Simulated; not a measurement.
# Bi4Nd2Au2, r2SCAN: a self-consistent calculation at fixed positions

Program: an electronic-structure code (development build), plane waves with its own PAW datasets. The cell is strained, with displaced atoms. It was generated, and needn't be a real material.

## Input

Lengths are in Å, energies in eV and positions fractional. Keys for the starting density, mixing and convergence are left out.

```yaml
crystal:
  lattice:
    - [4.562984, -0.005363, 0.00507]
    - [-0.005363, 4.545622, 0.006984]
    - [0.010861, 0.014962, 9.661654]
  atoms:
    - { symbol: Bi, position: [0.245797, 0.246794, 0.827144] }
    - { symbol: Bi, position: [0.758572, 0.759083, 0.174582] }
    - { symbol: Nd, position: [0.737229, 0.739681, 0.777252] }
    - { symbol: Nd, position: [0.216714, 0.213405, 0.272955] }
    - { symbol: Bi, position: [0.704931, 0.243347, 0.508191] }
    - { symbol: Bi, position: [0.226815, 0.734121, 0.51223] }
    - { symbol: Au, position: [0.720249, 0.224633, 0.016081] }
    - { symbol: Au, position: [0.229266, 0.752781, 0.005479] }
kpoints:
  mp_grid: { grid: [4, 4, 2], shift: [0.5, 0.5, 0.5] }
magnetization:
  spin_polarized: false
scf:
  occupations: { method: fermi_dirac }
  lower_state_search: standard
hamiltonian:
  pseudopotentials: { kind: paw }
  xc: r2scan
basis:
  ecutwfc: 500
```

## Result

- Free energy: -90660.5303 eV per cell, -11332.5663 eV per atom (its zero depends on the PAW datasets)
- Energy extrapolated to zero smearing: -90660.2231 eV per cell
- Valence electrons: 126
- k-points at the start of the run: 16
- Spin: not polarised

Electrons near each atom are the smooth valence density's integral over a sphere (radii in Å: Bi 1.40, Nd 1.40, Au 1.40). The spheres may overlap, only waves up to 11 Å⁻¹ are summed, and the values aren't ionic charges.

| Atom | Electrons |
|---|---|
| Bi 1 | 13.00 |
| Bi 2 | 13.09 |
| Nd 3 | 11.56 |
| Nd 4 | 11.57 |
| Bi 5 | 12.96 |
| Bi 6 | 12.96 |
| Au 7 | 18.02 |
| Au 8 | 18.01 |

Long-wave Fourier components of the smooth valence density, as its integral over the cell times exp(-iG·r), in electrons:

| h k l | d, Å | Re | Im |
|---|---|---|---|
| 0 0 1 | 9.662 | 21.4 | -0.77 |
| 0 0 2 | 4.831 | 21.3 | -0.71 |
| 1 0 0 | 4.563 | -0.20 | -0.28 |
| 0 1 0 | 4.546 | 4.49 | 0.37 |
| 1 0 1 | 4.130 | 2.76 | 0.15 |
| 1 0 -1 | 4.122 | -1.59 | 5.44 |
| 0 1 1 | 4.118 | 2.89 | -0.26 |
| 0 1 -1 | 4.108 | 3.33 | 6.26 |
| 1 0 2 | 3.321 | 11.9 | -0.27 |
| 0 1 2 | 3.316 | 12.8 | -0.19 |
| 1 0 -2 | 3.313 | -18.2 | -1.17 |
| 0 1 -2 | 3.305 | -12.5 | 0.33 |
| 1 -1 0 | 3.224 | -10.5 | -4.60 |
| 0 0 3 | 3.220 | -9.76 | -1.23 |

This state isn't known to be the ground state.
